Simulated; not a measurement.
# TbAg2, RPBE with spin-orbit coupling: a self-consistent calculation at fixed positions

Program: an electronic-structure code (development build), plane waves with its own PAW datasets. The cell is a known structure type with other elements put in, at an estimated volume. It was generated, and needn't be a real material.

## Input

Lengths are in Å, energies in eV and positions fractional. Keys for the starting density, mixing and convergence are left out.

```yaml
crystal:
  lattice:
    - [0.0, 3.1456, 3.1456]
    - [3.1456, 0.0, 3.1456]
    - [3.1456, 3.1456, 0.0]
  atoms:
    - { symbol: Tb, position: [0.0, 0.0, 0.0], spin: 6, spin_axis: [0.92487, -0.05536, 0.37624] }
    - { symbol: Ag, position: [0.25, 0.25, 0.25] }
    - { symbol: Ag, position: [0.75, 0.75, 0.75] }
kpoints:
  mp_grid: { grid: [5, 5, 5], shift: [0.0, 0.0, 0.0] }
magnetization:
  noncollinear: true
  spin_orbit: true
scf:
  occupations: { method: fermi_dirac }
hamiltonian:
  pseudopotentials: { kind: paw_fr }
  xc: rpbe
basis:
  ecutwfc: 420
```

## Result

- Free energy: -25165.8103 eV per cell, -8388.6034 eV per atom (its zero depends on the PAW datasets)
- Energy extrapolated to zero smearing: -25165.6964 eV per cell
- Valence electrons: 57
- k-points at the start of the run: 63
- Spin: spinor wavefunctions
- Total spin moment of the cell: about (5.9, 0.0, 0.0) μB

Electrons near each atom are the smooth valence density's integral over a sphere (radii in Å: Tb 1.40, Ag 1.40). The spheres may overlap, only waves up to 11 Å⁻¹ are summed, and the values aren't ionic charges. The spin moments are the program's own, under a smooth weight round each atom that overlaps its neighbours', so an atom can show some of a neighbour's spin and they needn't add up to the total.

| Atom | Electrons | Spin moment (x, y, z), μB |
|---|---|---|
| Tb 1 | 17.08 | 5.58, 0.00, -0.01 |
| Ag 2 | 18.30 | 0.03, 0.00, 0.00 |
| Ag 3 | 18.30 | 0.03, 0.00, 0.00 |

Long-wave Fourier components of the smooth valence density, as its integral over the cell times exp(-iG·r), in electrons:

| h k l | d, Å | Re | Im |
|---|---|---|---|
| 1 1 1 | 3.632 | 13.1 | 0.00 |
| 0 0 1 | 3.632 | 13.1 | 0.00 |
| 0 1 0 | 3.632 | 13.1 | 0.00 |
| 1 0 0 | 3.632 | 13.1 | 0.00 |
| 0 1 1 | 3.146 | -14.1 | 0.00 |
| 1 0 1 | 3.146 | -14.1 | 0.00 |
| 1 1 0 | 3.146 | -14.1 | 0.00 |
| 1 1 2 | 2.224 | 27.8 | 0.00 |
| 1 2 1 | 2.224 | 27.8 | 0.00 |
| 1 -1 0 | 2.224 | 27.8 | 0.00 |
| 2 1 1 | 2.224 | 27.8 | 0.00 |
| 0 1 -1 | 2.224 | 27.8 | 0.00 |
| 1 0 -1 | 2.224 | 27.8 | 0.00 |
| 0 1 2 | 1.897 | 7.02 | 0.00 |

This state isn't known to be the ground state. An open f shell has many self-consistent states, and a run often ends in a higher one.
